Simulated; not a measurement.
# PAl, a composed functional: a self-consistent calculation at fixed positions

Program: an electronic-structure code (development build), plane waves with its own PAW datasets. The cell is a known structure type with other elements put in, at an estimated volume. It was generated, and needn't be a real material.

## Input

Lengths are in Å, energies in eV and positions fractional. Keys for the starting density, mixing and convergence are left out.

```yaml
crystal:
  lattice:
    - [0.0, 2.570113, 2.570113]
    - [2.570113, 0.0, 2.570113]
    - [2.570113, 2.570113, 0.0]
  atoms:
    - { symbol: P, position: [0.5, 0.5, 0.5] }
    - { symbol: Al, position: [0.0, 0.0, 0.0] }
kpoints:
  mp_grid: { grid: [4, 4, 4], shift: [0, 0, 0] }
magnetization:
  spin_polarized: false
scf:
  occupations: { method: fermi_dirac, width: 0.0507 }
hamiltonian:
  pseudopotentials: { kind: paw }
  xc: { exchange: pbe, correlation: pbe, exx: { coeff: 0.343 } }
basis:
  ecutwfc: 420
```

## Result

The hybrid ran on the mesh above. Its free energy and density were then corrected to a 6×6×6 mesh, by adding the change that a PBE run showed between the two meshes.

- Free energy: -1295.4824 eV per cell, -647.7412 eV per atom (its zero depends on the PAW datasets)
- Valence electrons: 8
- k-points at the start of the run: 8
- Spin: not polarised

Electrons near each atom are the smooth valence density's integral over a sphere (radii in Å: P 1.39, Al 1.40). The spheres may overlap, only waves up to 11 Å⁻¹ are summed, and the values aren't ionic charges.

| Atom | Electrons |
|---|---|
| P 1 | 4.65 |
| Al 2 | 2.03 |

Long-wave Fourier components of the smooth valence density, as its integral over the cell times exp(-iG·r), in electrons:

| h k l | d, Å | Re | Im |
|---|---|---|---|
| 0 0 1 | 2.968 | -1.37 | 0.00 |
| 0 1 0 | 2.968 | -1.37 | 0.00 |
| 1 0 0 | 2.968 | -1.37 | 0.00 |
| 1 1 1 | 2.968 | -1.37 | 0.00 |
| 0 1 1 | 2.570 | 1.29 | 0.00 |
| 1 0 1 | 2.570 | 1.29 | 0.00 |
| 1 1 0 | 2.570 | 1.29 | 0.00 |
| 0 1 -1 | 1.817 | -0.12 | 0.00 |
| 1 0 -1 | 1.817 | -0.12 | 0.00 |
| 1 1 2 | 1.817 | -0.12 | 0.00 |
| 1 2 1 | 1.817 | -0.12 | 0.00 |
| 1 -1 0 | 1.817 | -0.12 | 0.00 |
| 2 1 1 | 1.817 | -0.12 | 0.00 |
| 0 1 2 | 1.550 | 0.07 | 0.00 |

This state isn't known to be the ground state.
